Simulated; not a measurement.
# Si4Hf4Se4, a composed functional: a self-consistent calculation at fixed positions

Program: an electronic-structure code (development build), plane waves with its own PAW datasets. The cell is disordered. It was generated, and needn't be a real material.

## Input

Lengths are in Å, energies in eV and positions fractional. Keys for the starting density, mixing and convergence are left out.

```yaml
crystal:
  lattice:
    - [6.732835, -1.208744, -0.173017]
    - [0.671055, 6.270996, 0.177499]
    - [0.019974, 0.311308, 5.940801]
  atoms:
    - { symbol: Si, position: [0.181223, 0.727853, 0.527503] }
    - { symbol: Si, position: [0.414426, 0.520223, 0.890079] }
    - { symbol: Si, position: [0.931244, 0.815873, 0.854936] }
    - { symbol: Si, position: [0.806179, 0.814126, 0.237244] }
    - { symbol: Hf, position: [0.76949, 0.385851, 0.721475] }
    - { symbol: Hf, position: [0.180416, 0.162373, 0.660907] }
    - { symbol: Hf, position: [0.383897, 0.909192, 0.099945] }
    - { symbol: Hf, position: [0.580243, 0.913883, 0.606617] }
    - { symbol: Se, position: [0.420024, 0.44221, 0.346954] }
    - { symbol: Se, position: [0.070104, 0.573112, 0.164999] }
    - { symbol: Se, position: [0.695362, 0.225653, 0.22109] }
    - { symbol: Se, position: [0.059548, 0.164888, 0.185009] }
kpoints:
  mp_grid: { grid: [3, 3, 3], shift: [0.5, 0.0, 0.0] }
magnetization:
  spin_polarized: false
scf:
  occupations: { method: methfessel_paxton, width: 0.0581 }
  lower_state_search: "off"
hamiltonian:
  pseudopotentials: { kind: paw }
  xc: { exchange: r2scan, correlation: pbesol }
basis:
  ecutwfc: 500
```

## Result

- Free energy: -87477.3235 eV per cell, -7289.7770 eV per atom (its zero depends on the PAW datasets)
- Energy extrapolated to zero smearing: -87477.3237 eV per cell
- Valence electrons: 184
- k-points at the start of the run: 14
- Spin: not polarised

Electrons near each atom are the smooth valence density's integral over a sphere (radii in Å: Si 1.40, Hf 1.40, Se 1.40). The spheres may overlap, only waves up to 11 Å⁻¹ are summed, and the values aren't ionic charges.

| Atom | Electrons |
|---|---|
| Si 1 | 3.16 |
| Si 2 | 3.14 |
| Si 3 | 3.30 |
| Si 4 | 3.24 |
| Hf 5 | 23.62 |
| Hf 6 | 23.73 |
| Hf 7 | 23.74 |
| Hf 8 | 23.78 |
| Se 9 | 15.09 |
| Se 10 | 15.27 |
| Se 11 | 15.15 |
| Se 12 | 15.18 |

Long-wave Fourier components of the smooth valence density, as its integral over the cell times exp(-iG·r), in electrons:

| h k l | d, Å | Re | Im |
|---|---|---|---|
| 1 0 0 | 6.823 | -13.8 | -7.39 |
| 0 1 0 | 6.274 | 16.4 | -27.1 |
| 0 0 1 | 5.928 | -6.98 | -6.31 |
| 1 -1 0 | 4.787 | -25.6 | 5.16 |
| 1 0 -1 | 4.533 | 31.1 | -9.96 |
| 0 1 1 | 4.488 | 7.06 | 16.1 |
| 1 1 0 | 4.466 | -10.3 | -36.8 |
| 1 0 1 | 4.419 | -6.60 | -10.1 |
| 0 1 -1 | 4.149 | -5.99 | 5.69 |
| 1 -1 -1 | 3.874 | -32.6 | -21.4 |
| 1 1 1 | 3.636 | 37.2 | -23.7 |
| 1 -1 1 | 3.590 | -14.8 | 0.62 |
| 1 1 -1 | 3.502 | -19.4 | 10.6 |
| 2 0 0 | 3.411 | -5.05 | -19.4 |

This state isn't known to be the ground state.
